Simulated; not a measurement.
# Tl2Al2F8, PBE: a self-consistent calculation at fixed positions

Program: an electronic-structure code (development build), plane waves with its own PAW datasets. The cell is a slab in vacuum. It was generated, and needn't be a real material.

## Input

Lengths are in Å, energies in eV and positions fractional. Keys for the starting density, mixing and convergence are left out.

```yaml
crystal:
  lattice:
    - [4.866705, 0.0, 0.0]
    - [-0.067522, 6.049687, 0.0]
    - [0.0, 0.0, 12.065294]
  atoms:
    - { symbol: Tl, position: [0.014267, 0.503412, 0.047021] }
    - { symbol: Tl, position: [0.502925, 0.520718, 0.243071] }
    - { symbol: Al, position: [0.018004, 0.006993, 0.240228] }
    - { symbol: Al, position: [0.505057, 0.991012, 0.045978] }
    - { symbol: F, position: [0.28661, 0.014411, 0.320654] }
    - { symbol: F, position: [0.795277, 0.004805, 0.356575] }
    - { symbol: F, position: [0.735406, 0.003415, 0.162638] }
    - { symbol: F, position: [0.234434, 0.004462, 0.132755] }
    - { symbol: F, position: [0.037149, 0.709327, 0.241411] }
    - { symbol: F, position: [0.491378, 0.289041, 0.042467] }
    - { symbol: F, position: [0.016765, 0.277343, 0.237547] }
    - { symbol: F, position: [0.48361, 0.722148, 0.043504] }
kpoints:
  mp_grid: { grid: [4, 3, 1], shift: [0.0, 0.5, 0.0] }
magnetization:
  spin_polarized: false
scf:
  occupations: { method: fermi_dirac }
  lower_state_search: "off"
hamiltonian:
  pseudopotentials: { kind: paw }
  xc: pbe
basis:
  ecutwfc: 420
```

## Result

- Free energy: -30436.1939 eV per cell, -2536.3495 eV per atom (its zero depends on the PAW datasets)
- Energy extrapolated to zero smearing: -30436.1494 eV per cell
- Valence electrons: 88
- k-points at the start of the run: 7
- Spin: not polarised

Electrons near each atom are the smooth valence density's integral over a sphere (radii in Å: Tl 1.40, Al 1.40, F 0.96). The spheres may overlap, only waves up to 11 Å⁻¹ are summed, and the values aren't ionic charges.

| Atom | Electrons |
|---|---|
| Tl 1 | 11.14 |
| Tl 2 | 11.12 |
| Al 3 | 7.31 |
| Al 4 | 4.72 |
| F 5 | 6.79 |
| F 6 | 6.70 |
| F 7 | 6.86 |
| F 8 | 6.91 |
| F 9 | 6.75 |
| F 10 | 6.72 |
| F 11 | 6.81 |
| F 12 | 6.79 |

Long-wave Fourier components of the smooth valence density, as its integral over the cell times exp(-iG·r), in electrons:

| h k l | d, Å | Re | Im |
|---|---|---|---|
| 0 0 1 | 12.065 | 29.8 | -59.7 |
| 0 1 0 | 6.050 | 3.18 | 0.42 |
| 0 0 2 | 6.033 | -13.4 | -17.5 |
| 0 1 1 | 5.408 | -10.7 | -6.60 |
| 0 1 -1 | 5.408 | -11.4 | 7.47 |
| 1 0 0 | 4.866 | 0.39 | -4.08 |
| 1 0 1 | 4.513 | -6.92 | -7.38 |
| 1 0 -1 | 4.513 | -1.49 | -0.56 |
| 0 1 2 | 4.272 | -6.95 | 5.76 |
| 0 1 -2 | 4.272 | -7.74 | -6.40 |
| 0 0 3 | 4.022 | 11.5 | 0.01 |
| 1 -1 0 | 3.813 | -0.31 | 2.25 |
| 1 0 2 | 3.788 | -10.5 | 2.42 |
| 1 0 -2 | 3.788 | -4.75 | -0.80 |

This state isn't known to be the ground state.
